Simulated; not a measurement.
# F6K3Y, PBE: a self-consistent calculation at fixed positions

Program: an electronic-structure code (development build), plane waves with its own PAW datasets. The cell is disordered. It was generated, and needn't be a real material.

## Input

Lengths are in Å, energies in eV and positions fractional. Keys for the starting density, mixing and convergence are left out.

```yaml
crystal:
  lattice:
    - [4.995605, -0.438498, -0.578909]
    - [-0.220952, 6.408655, -0.890534]
    - [-0.730555, -1.142677, 6.706408]
  atoms:
    - { symbol: F, position: [0.285462, 0.153017, 0.814502] }
    - { symbol: F, position: [0.257795, 0.328215, 0.663399] }
    - { symbol: K, position: [0.157198, 0.901821, 0.175448] }
    - { symbol: K, position: [0.164182, 0.715627, 0.624505] }
    - { symbol: K, position: [0.726691, 0.124425, 0.635716] }
    - { symbol: F, position: [0.042757, 0.282489, 0.413371] }
    - { symbol: F, position: [0.841341, 0.547491, 0.87437] }
    - { symbol: F, position: [0.914764, 0.241643, 0.138677] }
    - { symbol: F, position: [0.690211, 0.896602, 0.901998] }
    - { symbol: "Y", position: [0.526395, 0.431633, 0.270113] }
kpoints:
  mp_grid: { grid: [4, 3, 3], shift: [0.5, 0.0, 0.0] }
magnetization:
  spin_polarized: false
scf:
  occupations: { method: fermi_dirac }
  lower_state_search: "off"
hamiltonian:
  pseudopotentials: { kind: paw }
  xc: pbe
basis:
  ecutwfc: 420
```

## Result

- Free energy: -13308.9171 eV per cell, -1330.8917 eV per atom (its zero depends on the PAW datasets)
- Energy extrapolated to zero smearing: -13308.8149 eV per cell
- Valence electrons: 80
- k-points at the start of the run: 18
- Spin: not polarised

Electrons near each atom are the smooth valence density's integral over a sphere (radii in Å: F 0.96, K 1.40, Y 1.40). The spheres may overlap, only waves up to 11 Å⁻¹ are summed, and the values aren't ionic charges.

| Atom | Electrons |
|---|---|
| F 1 | 6.61 |
| F 2 | 6.59 |
| K 3 | 7.85 |
| K 4 | 7.85 |
| K 5 | 7.86 |
| F 6 | 6.63 |
| F 7 | 6.61 |
| F 8 | 6.61 |
| F 9 | 6.62 |
| Y 10 | 8.51 |

Long-wave Fourier components of the smooth valence density, as its integral over the cell times exp(-iG·r), in electrons:

| h k l | d, Å | Re | Im |
|---|---|---|---|
| 0 0 1 | 6.332 | 0.39 | 8.02 |
| 0 1 0 | 6.087 | 0.78 | -15.6 |
| 0 1 -1 | 5.345 | 8.41 | 2.91 |
| 1 0 0 | 4.865 | 9.93 | -2.82 |
| 1 0 -1 | 4.421 | -1.42 | 12.5 |
| 1 -1 0 | 4.175 | 1.56 | 1.50 |
| 0 1 1 | 3.811 | 2.59 | 10.2 |
| 1 1 -1 | 3.699 | 6.65 | 13.6 |
| 1 1 0 | 3.511 | -1.09 | -2.23 |
| 1 -1 1 | 3.505 | 2.93 | -9.46 |
| 1 0 1 | 3.467 | 0.20 | 6.95 |
| 1 -1 -1 | 3.467 | 3.01 | -5.01 |
| 0 1 -2 | 3.281 | 4.10 | 11.4 |
| 0 2 -1 | 3.177 | -4.74 | 3.75 |

This state isn't known to be the ground state.
